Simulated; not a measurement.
# Os2HoSi2, PBE: a self-consistent calculation at fixed positions

Program: an electronic-structure code (development build), plane waves with its own PAW datasets. The cell is a known structure type with other elements put in, at an estimated volume. It was generated, and needn't be a real material.

## Input

Lengths are in Å, energies in eV and positions fractional. Keys for the starting density, mixing and convergence are left out.

```yaml
crystal:
  lattice:
    - [0.0, 4.14866212, 0.0]
    - [4.14866212, 0.0, 0.0]
    - [2.07433106, 2.07433106, -4.78142407]
  atoms:
    - { symbol: Os, position: [0.75, 0.25, 0.5], spin: 2, spin_axis: [1.0, 0.0, 0.0] }
    - { symbol: Os, position: [0.25, 0.75, 0.5], spin: 2, spin_axis: [-0.5, 0.86602, 0.0] }
    - { symbol: Ho, position: [0.0, 0.0, 0.0], spin: 4, spin_axis: [-0.49999, -0.86603, 0.0] }
    - { symbol: Si, position: [0.375, 0.375, 0.25] }
    - { symbol: Si, position: [0.625, 0.625, 0.75] }
kpoints:
  mp_grid: { grid: [5, 5, 4], shift: [0.5, 0.5, 0.0] }
magnetization:
  noncollinear: true
  spin_orbit: false
scf:
  occupations: { method: fermi_dirac }
hamiltonian:
  pseudopotentials: { kind: paw }
  xc: pbe
basis:
  ecutwfc: 420
```

## Result

- Free energy: -35363.3188 eV per cell, -7072.6638 eV per atom (its zero depends on the PAW datasets)
- Energy extrapolated to zero smearing: -35363.2308 eV per cell
- Valence electrons: 61
- k-points at the start of the run: 100 (the crystal's symmetry wasn't imposed)
- Spin: spinor wavefunctions
- Total spin moment of the cell: about (-1.9, -3.2, 0.0) μB

Electrons near each atom are the smooth valence density's integral over a sphere (radii in Å: Os 1.40, Ho 1.40, Si 1.40). The spheres may overlap, only waves up to 11 Å⁻¹ are summed, and the values aren't ionic charges. The spin moments are the program's own, under a smooth weight round each atom that overlaps its neighbours', so an atom can show some of a neighbour's spin and they needn't add up to the total.

| Atom | Electrons | Spin moment (x, y, z), μB |
|---|---|---|
| Os 1 | 15.16 | -0.01, -0.02, 0.00 |
| Os 2 | 15.16 | -0.01, -0.02, 0.00 |
| Ho 3 | 18.87 | -1.78, -3.08, 0.00 |
| Si 4 | 4.18 | 0.00, 0.00, 0.00 |
| Si 5 | 4.18 | 0.00, 0.00, 0.00 |

Long-wave Fourier components of the smooth valence density, as its integral over the cell times exp(-iG·r), in electrons:

| h k l | d, Å | Re | Im |
|---|---|---|---|
| 0 0 1 | 4.781 | -8.27 | 0.00 |
| 0 1 0 | 3.806 | 12.9 | 0.00 |
| 0 1 1 | 3.806 | 12.9 | 0.00 |
| 1 0 0 | 3.806 | 12.9 | 0.00 |
| 1 0 1 | 3.806 | 12.9 | 0.00 |
| 1 1 1 | 2.933 | -2.47 | 0.00 |
| 1 -1 0 | 2.933 | -2.47 | 0.00 |
| 0 1 2 | 2.528 | 12.7 | 0.00 |
| 0 1 -1 | 2.528 | 12.7 | 0.00 |
| 1 0 2 | 2.528 | 12.7 | 0.00 |
| 1 0 -1 | 2.528 | 12.7 | 0.00 |
| 1 1 0 | 2.500 | 26.3 | 0.00 |
| 1 1 2 | 2.500 | 26.3 | 0.00 |
| 1 -1 1 | 2.500 | 26.3 | 0.00 |

This state isn't known to be the ground state. An open f shell has many self-consistent states, and a run often ends in a higher one.
